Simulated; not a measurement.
# Mg2Cr4F8, r2SCAN: a self-consistent calculation at fixed positions

Program: an electronic-structure code (development build), plane waves with its own PAW datasets. The cell is a known structure type with other elements put in, at an estimated volume. It was generated, and needn't be a real material.

## Input

Lengths are in Å, energies in eV and positions fractional. Keys for the starting density, mixing and convergence are left out.

```yaml
crystal:
  lattice:
    - [0.0, 4.37961502, 4.37961502]
    - [4.37961502, 0.0, 4.37961502]
    - [4.37961502, 4.37961502, 0.0]
  atoms:
    - { symbol: Mg, position: [0.125, 0.125, 0.125] }
    - { symbol: Mg, position: [0.875, 0.875, 0.875] }
    - { symbol: Cr, position: [0.5, 0.5, 0.5] }
    - { symbol: Cr, position: [0.0, 0.5, 0.5] }
    - { symbol: Cr, position: [0.5, 0.5, 0.0] }
    - { symbol: Cr, position: [0.5, 0.0, 0.5] }
    - { symbol: F, position: [0.2615, 0.2615, 0.2615] }
    - { symbol: F, position: [0.2845, 0.7385, 0.7385] }
    - { symbol: F, position: [0.2615, 0.2615, 0.7155] }
    - { symbol: F, position: [0.7385, 0.2845, 0.7385] }
    - { symbol: F, position: [0.7155, 0.2615, 0.2615] }
    - { symbol: F, position: [0.7385, 0.7385, 0.7385] }
    - { symbol: F, position: [0.2615, 0.7155, 0.2615] }
    - { symbol: F, position: [0.7385, 0.7385, 0.2845] }
kpoints:
  mp_grid: { grid: [4, 4, 4], shift: [0.0, 0.0, 0.0] }
magnetization:
  spin_polarized: false
scf:
  occupations: { method: fermi_dirac }
  lower_state_search: "off"
hamiltonian:
  pseudopotentials: { kind: paw }
  xc: r2scan
basis:
  ecutwfc: 500
```

## Result

- Free energy: -23857.0368 eV per cell, -1704.0741 eV per atom (its zero depends on the PAW datasets)
- Energy extrapolated to zero smearing: -23856.7033 eV per cell
- Valence electrons: 132
- k-points at the start of the run: 8
- Spin: not polarised

Electrons near each atom are the smooth valence density's integral over a sphere (radii in Å: Mg 1.40, Cr 1.40, F 0.96). The spheres may overlap, only waves up to 11 Å⁻¹ are summed, and the values aren't ionic charges.

| Atom | Electrons |
|---|---|
| Mg 1 | 9.13 |
| Mg 2 | 9.13 |
| Cr 3 | 13.51 |
| Cr 4 | 13.51 |
| Cr 5 | 13.51 |
| Cr 6 | 13.51 |
| F 7 | 6.79 |
| F 8 | 6.79 |
| F 9 | 6.79 |
| F 10 | 6.79 |
| F 11 | 6.79 |
| F 12 | 6.79 |
| F 13 | 6.79 |
| F 14 | 6.79 |

Long-wave Fourier components of the smooth valence density, as its integral over the cell times exp(-iG·r), in electrons:

| h k l | d, Å | Re | Im |
|---|---|---|---|
| 0 1 0 | 5.057 | -17.4 | 0.00 |
| 1 0 0 | 5.057 | -17.4 | 0.00 |
| 1 1 1 | 5.057 | 17.4 | 0.00 |
| 0 0 1 | 5.057 | -17.4 | 0.00 |
| 1 -1 0 | 3.097 | 15.1 | 0.00 |
| 1 2 1 | 3.097 | -15.1 | 0.00 |
| 2 1 1 | 3.097 | -15.1 | 0.00 |
| 0 1 -1 | 3.097 | 15.1 | 0.00 |
| 1 0 -1 | 3.097 | 15.1 | 0.00 |
| 1 1 2 | 3.097 | -15.1 | 0.00 |
| 0 2 1 | 2.641 | -25.3 | 0.00 |
| 2 0 1 | 2.641 | -25.3 | 0.00 |
| 1 2 2 | 2.641 | -25.3 | 0.00 |
| 1 -1 1 | 2.641 | 25.3 | 0.00 |

This state isn't known to be the ground state.
